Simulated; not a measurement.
# C4O4, r2SCAN: a self-consistent calculation at fixed positions

Program: an electronic-structure code (development build), plane waves with its own PAW datasets. The cell is strained, with displaced atoms. It was generated, and needn't be a real material.

## Input

Lengths are in Å, energies in eV and positions fractional. Keys for the starting density, mixing and convergence are left out.

```yaml
crystal:
  lattice:
    - [5.68993526, 0.02878821, 0.01819535]
    - [0.02878821, 5.74842773, 0.09438297]
    - [0.01819535, 0.09438297, 5.80913238]
  atoms:
    - { symbol: C, position: [0.95174354, 0.9578317, 0.95538725] }
    - { symbol: C, position: [0.54482379, 0.04794289, 0.47805427] }
    - { symbol: C, position: [0.45130668, 0.52407591, 0.03119358] }
    - { symbol: C, position: [0.04419036, 0.47002851, 0.53623909] }
    - { symbol: O, position: [0.07028501, 0.05282902, 0.08833177] }
    - { symbol: O, position: [0.44877426, 0.9358965, 0.58055276] }
    - { symbol: O, position: [0.56564508, 0.4288508, 0.90982829] }
    - { symbol: O, position: [0.91735412, 0.56431767, 0.43094884] }
kpoints:
  mp_grid: { grid: [3, 3, 3], shift: [0.5, 0.5, 0.5] }
magnetization:
  spin_polarized: false
scf:
  occupations: { method: fermi_dirac }
  lower_state_search: "off"
hamiltonian:
  pseudopotentials: { kind: paw }
  xc: r2scan
basis:
  ecutwfc: 500
```

## Result

- Free energy: -3272.3299 eV per cell, -409.0412 eV per atom (its zero depends on the PAW datasets)
- Energy extrapolated to zero smearing: -3272.3299 eV per cell
- Valence electrons: 40
- k-points at the start of the run: 14
- Spin: not polarised

Electrons near each atom are the smooth valence density's integral over a sphere (radii in Å: C 1.06, O 0.95). The spheres may overlap, only waves up to 11 Å⁻¹ are summed, and the values aren't ionic charges.

| Atom | Electrons |
|---|---|
| C 1 | 4.45 |
| C 2 | 5.39 |
| C 3 | 4.85 |
| C 4 | 5.03 |
| O 5 | 5.91 |
| O 6 | 6.24 |
| O 7 | 6.05 |
| O 8 | 6.12 |

Long-wave Fourier components of the smooth valence density, as its integral over the cell times exp(-iG·r), in electrons:

| h k l | d, Å | Re | Im |
|---|---|---|---|
| 0 0 1 | 5.807 | -0.63 | 0.94 |
| 0 1 0 | 5.746 | 0.04 | -0.14 |
| 1 0 0 | 5.690 | -0.55 | 0.83 |
| 0 1 1 | 4.153 | 0.29 | -4.60 |
| 1 0 1 | 4.076 | -0.32 | -7.69 |
| 1 1 0 | 4.063 | -0.15 | -3.32 |
| 1 0 -1 | 4.052 | 0.70 | 5.52 |
| 1 -1 0 | 4.023 | 0.19 | -5.21 |
| 0 1 -1 | 4.019 | 0.20 | -3.63 |
| 1 1 1 | 3.373 | 21.8 | 1.23 |
| 1 -1 -1 | 3.336 | 22.0 | 1.41 |
| 1 1 -1 | 3.287 | 22.8 | -0.10 |
| 1 -1 1 | 3.279 | 21.3 | -1.86 |
| 0 0 2 | 2.903 | 16.0 | -0.37 |

This state isn't known to be the ground state.
